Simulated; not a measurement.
# RhO6, r2SCAN: a self-consistent calculation at fixed positions

Program: an electronic-structure code (development build), plane waves with its own PAW datasets. The system is an isolated atom, molecule or cluster in a periodic box.

## Input

Lengths are in Å, energies in eV and positions fractional. Keys for the starting density, mixing and convergence are left out.

```yaml
crystal:
  lattice:
    - [10.70523, 0.0, 0.0]
    - [0.0, 10.033745, 0.0]
    - [0.0, 0.0, 10.752873]
  atoms:
    - { symbol: Rh, position: [0.505256698, 0.504926459, 0.500672146] }
    - { symbol: O, position: [0.413989091, 0.392703815, 0.602670774] }
    - { symbol: O, position: [0.365494041, 0.606348143, 0.484372959] }
    - { symbol: O, position: [0.592047503, 0.610046108, 0.402290539] }
    - { symbol: O, position: [0.634505959, 0.389953892, 0.505976471] }
    - { symbol: O, position: [0.446037092, 0.410073747, 0.363874634] }
    - { symbol: O, position: [0.560660302, 0.592294908, 0.636125366] }
kpoints:
  mp_grid: { grid: [1, 1, 1], shift: [0.0, 0.0, 0.0] }
magnetization:
  spin_polarized: false
scf:
  occupations: { method: fermi_dirac }
  lower_state_search: "off"
hamiltonian:
  pseudopotentials: { kind: paw }
  xc: r2scan
basis:
  ecutwfc: 500
```

## Result

- Free energy: -9801.4101 eV per cell, -1400.2014 eV per atom (its zero depends on the PAW datasets)
- Energy extrapolated to zero smearing: -9801.1967 eV per cell
- Valence electrons: 53
- k-points at the start of the run: 1
- Spin: not polarised

Electrons near each atom are the smooth valence density's integral over a sphere (radii in Å: Rh 1.40, O 0.95). The spheres may overlap, only waves up to 11 Å⁻¹ are summed, and the values aren't ionic charges.

| Atom | Electrons |
|---|---|
| Rh 1 | 18.36 |
| O 2 | 5.39 |
| O 3 | 5.42 |
| O 4 | 5.48 |
| O 5 | 5.44 |
| O 6 | 5.38 |
| O 7 | 5.44 |

Long-wave Fourier components of the smooth valence density, as its integral over the cell times exp(-iG·r), in electrons:

| h k l | d, Å | Re | Im |
|---|---|---|---|
| 0 0 1 | 10.753 | -44.9 | -0.15 |
| 1 0 0 | 10.705 | -44.7 | 0.92 |
| 0 1 0 | 10.034 | -43.8 | 0.50 |
| 1 0 1 | 7.587 | 37.5 | -0.82 |
| 1 0 -1 | 7.587 | 37.7 | -0.90 |
| 0 1 1 | 7.336 | 37.4 | -0.40 |
| 0 1 -1 | 7.336 | 37.3 | -0.60 |
| 1 1 0 | 7.321 | 36.7 | -1.09 |
| 1 -1 0 | 7.321 | 38.1 | -0.31 |
| 1 1 1 | 6.051 | -31.9 | 0.82 |
| 1 1 -1 | 6.051 | -33.3 | 1.32 |
| 1 -1 1 | 6.051 | -31.2 | 0.44 |
| 1 -1 -1 | 6.051 | -30.7 | 0.03 |
| 0 0 2 | 5.376 | 26.5 | 0.45 |

This state isn't known to be the ground state.
